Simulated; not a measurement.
# Cs4Sb4O8, a composed functional: a self-consistent calculation at fixed positions

Program: an electronic-structure code (development build), plane waves with its own PAW datasets. The cell is a slab in vacuum. It was generated, and needn't be a real material.

## Input

Lengths are in Å, energies in eV and positions fractional. Keys for the starting density, mixing and convergence are left out.

```yaml
crystal:
  lattice:
    - [6.28313, 0.0, 0.0]
    - [1.880836, -5.066013, 0.0]
    - [0.0, 0.0, 26.41675871]
  atoms:
    - { symbol: Cs, position: [0.305674, 0.677853, 0.46703035] }
    - { symbol: Cs, position: [0.943428, 0.194427, 0.67823456] }
    - { symbol: Cs, position: [0.296554, 0.841377, 0.32176544] }
    - { symbol: Cs, position: [0.910818, 0.335044, 0.52927523] }
    - { symbol: Sb, position: [0.895797, 0.478455, 0.38680914] }
    - { symbol: Sb, position: [0.510603, 0.963051, 0.59032786] }
    - { symbol: Sb, position: [0.699228, 0.049152, 0.41082085] }
    - { symbol: Sb, position: [0.284155, 0.572936, 0.62918738] }
    - { symbol: O, position: [0.623788, 0.401093, 0.36804604] }
    - { symbol: O, position: [0.256861, 0.907613, 0.58830532] }
    - { symbol: O, position: [0.839128, 0.679383, 0.44483563] }
    - { symbol: O, position: [0.438032, 0.212651, 0.65308623] }
    - { symbol: O, position: [0.982242, 0.106721, 0.42431197] }
    - { symbol: O, position: [0.575732, 0.639961, 0.63941616] }
    - { symbol: O, position: [0.770568, 0.837519, 0.34869609] }
    - { symbol: O, position: [0.368481, 0.345708, 0.567905] }
kpoints:
  mp_grid: { grid: [3, 4, 1], shift: [0.0, 0.0, 0.0] }
magnetization:
  spin_polarized: false
scf:
  occupations: { method: fermi_dirac }
  lower_state_search: "off"
hamiltonian:
  pseudopotentials: { kind: paw }
  xc: { exchange: r2scan, correlation: pbe }
efield:
  axis: 3
  dipole_correction: true
basis:
  ecutwfc: 500
```

## Result

- Free energy: -53288.2190 eV per cell, -3330.5137 eV per atom (its zero depends on the PAW datasets)
- Energy extrapolated to zero smearing: -53288.2190 eV per cell
- Valence electrons: 144
- k-points at the start of the run: 7
- Spin: not polarised

Electrons near each atom are the smooth valence density's integral over a sphere (radii in Å: Cs 1.40, Sb 1.40, O 0.95). The spheres may overlap, only waves up to 11 Å⁻¹ are summed, and the values aren't ionic charges.

| Atom | Electrons |
|---|---|
| Cs 1 | 6.73 |
| Cs 2 | 6.71 |
| Cs 3 | 6.70 |
| Cs 4 | 6.72 |
| Sb 5 | 13.78 |
| Sb 6 | 13.98 |
| Sb 7 | 13.58 |
| Sb 8 | 13.61 |
| O 9 | 5.77 |
| O 10 | 5.99 |
| O 11 | 5.88 |
| O 12 | 5.79 |
| O 13 | 5.80 |
| O 14 | 5.75 |
| O 15 | 5.77 |
| O 16 | 5.80 |

Long-wave Fourier components of the smooth valence density, as the integral over the cell of the density times exp(-iG·r), in electrons:

| h k l | d, Å | Re | Im |
|---|---|---|---|
| 0 0 1 | 26.417 | -108 | 2.10 |
| 0 0 2 | 13.208 | 27.9 | -0.97 |
| 0 0 3 | 8.806 | 40.0 | -3.45 |
| 0 0 4 | 6.604 | -60.6 | 7.88 |
| 1 0 0 | 5.890 | -10.9 | 7.31 |
| 1 0 1 | 5.749 | 31.9 | -22.5 |
| 1 0 -1 | 5.749 | -16.6 | 9.05 |
| 1 0 2 | 5.380 | -38.4 | 31.3 |
| 1 0 -2 | 5.380 | 40.3 | -23.1 |
| 0 0 5 | 5.283 | 42.2 | -8.65 |
| 0 1 0 | 5.066 | -0.33 | 2.76 |
| 0 1 1 | 4.975 | 6.17 | -3.41 |
| 0 1 -1 | 4.975 | -5.66 | -0.20 |
| 1 0 3 | 4.896 | 27.1 | -27.0 |

This state isn't known to be the ground state.
